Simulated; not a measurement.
# H4O4Pb4Br4, LDA: a self-consistent calculation at fixed positions

Program: an electronic-structure code (development build), plane waves with its own PAW datasets. The cell is strained, with displaced atoms. It was generated, and needn't be a real material.

## Input

Lengths are in Å, energies in eV and positions fractional. Keys for the starting density, mixing and convergence are left out.

```yaml
crystal:
  lattice:
    - [7.300707, -0.036932, -0.050604]
    - [-0.020429, 4.111976, -0.025326]
    - [-0.068614, -0.062081, 9.948131]
  atoms:
    - { symbol: H, position: [0.304657, 0.236914, 0.385726] }
    - { symbol: H, position: [0.204273, 0.74767, 0.890137] }
    - { symbol: H, position: [0.794414, 0.257056, 0.116633] }
    - { symbol: H, position: [0.69833, 0.746221, 0.613394] }
    - { symbol: O, position: [0.378116, 0.256437, 0.46454] }
    - { symbol: O, position: [0.118647, 0.756026, 0.960152] }
    - { symbol: O, position: [0.87247, 0.243719, 0.033551] }
    - { symbol: O, position: [0.622832, 0.757804, 0.538376] }
    - { symbol: Pb, position: [0.192619, 0.242057, 0.083672] }
    - { symbol: Pb, position: [0.299171, 0.7725, 0.573509] }
    - { symbol: Pb, position: [0.692398, 0.251921, 0.412819] }
    - { symbol: Pb, position: [0.802318, 0.763965, 0.922563] }
    - { symbol: Br, position: [0.04143, 0.752292, 0.322373] }
    - { symbol: Br, position: [0.457192, 0.239254, 0.819201] }
    - { symbol: Br, position: [0.560163, 0.731684, 0.181824] }
    - { symbol: Br, position: [0.948137, 0.236673, 0.671686] }
kpoints:
  mp_grid: { grid: [3, 5, 2], shift: [0.0, 0.5, 0.0] }
magnetization:
  spin_polarized: false
scf:
  occupations: { method: gaussian, width: 0.0302 }
  lower_state_search: "off"
hamiltonian:
  pseudopotentials: { kind: paw }
  xc: lda
basis:
  ecutwfc: 420
```

## Result

- Free energy: -59474.5845 eV per cell, -3717.1615 eV per atom (its zero depends on the PAW datasets)
- Energy extrapolated to zero smearing: -59474.5845 eV per cell
- Valence electrons: 112
- k-points at the start of the run: 16
- Spin: not polarised

Electrons near each atom are the smooth valence density's integral over a sphere (radii in Å: H 0.66, O 0.95, Pb 1.40, Br 1.40). The spheres may overlap, only waves up to 11 Å⁻¹ are summed, and the values aren't ionic charges.

| Atom | Electrons |
|---|---|
| H 1 | 1.10 |
| H 2 | 1.10 |
| H 3 | 0.93 |
| H 4 | 1.16 |
| O 5 | 5.83 |
| O 6 | 5.82 |
| O 7 | 5.77 |
| O 8 | 5.83 |
| Pb 9 | 11.83 |
| Pb 10 | 11.86 |
| Pb 11 | 11.85 |
| Pb 12 | 11.88 |
| Br 13 | 6.03 |
| Br 14 | 6.02 |
| Br 15 | 6.04 |
| Br 16 | 6.02 |

Long-wave Fourier components of the smooth valence density, as its integral over the cell times exp(-iG·r), in electrons:

| h k l | d, Å | Re | Im |
|---|---|---|---|
| 0 0 1 | 9.947 | -0.51 | -1.19 |
| 1 0 0 | 7.300 | 0.20 | 1.22 |
| 1 0 -1 | 5.925 | 20.0 | 1.10 |
| 1 0 1 | 5.846 | 20.7 | 1.20 |
| 0 0 2 | 4.973 | 29.9 | 0.55 |
| 1 0 -2 | 4.137 | 18.2 | -0.01 |
| 0 1 0 | 4.112 | 3.19 | -0.10 |
| 1 0 2 | 4.084 | -17.0 | -1.79 |
| 0 1 -1 | 3.817 | 9.24 | -1.84 |
| 0 1 1 | 3.783 | -9.16 | 1.72 |
| 2 0 0 | 3.650 | -16.3 | -1.45 |
| 1 -1 0 | 3.598 | 0.96 | -1.49 |
| 1 1 0 | 3.567 | 0.63 | -0.18 |
| 2 0 -1 | 3.442 | 12.1 | -0.91 |

This state isn't known to be the ground state.
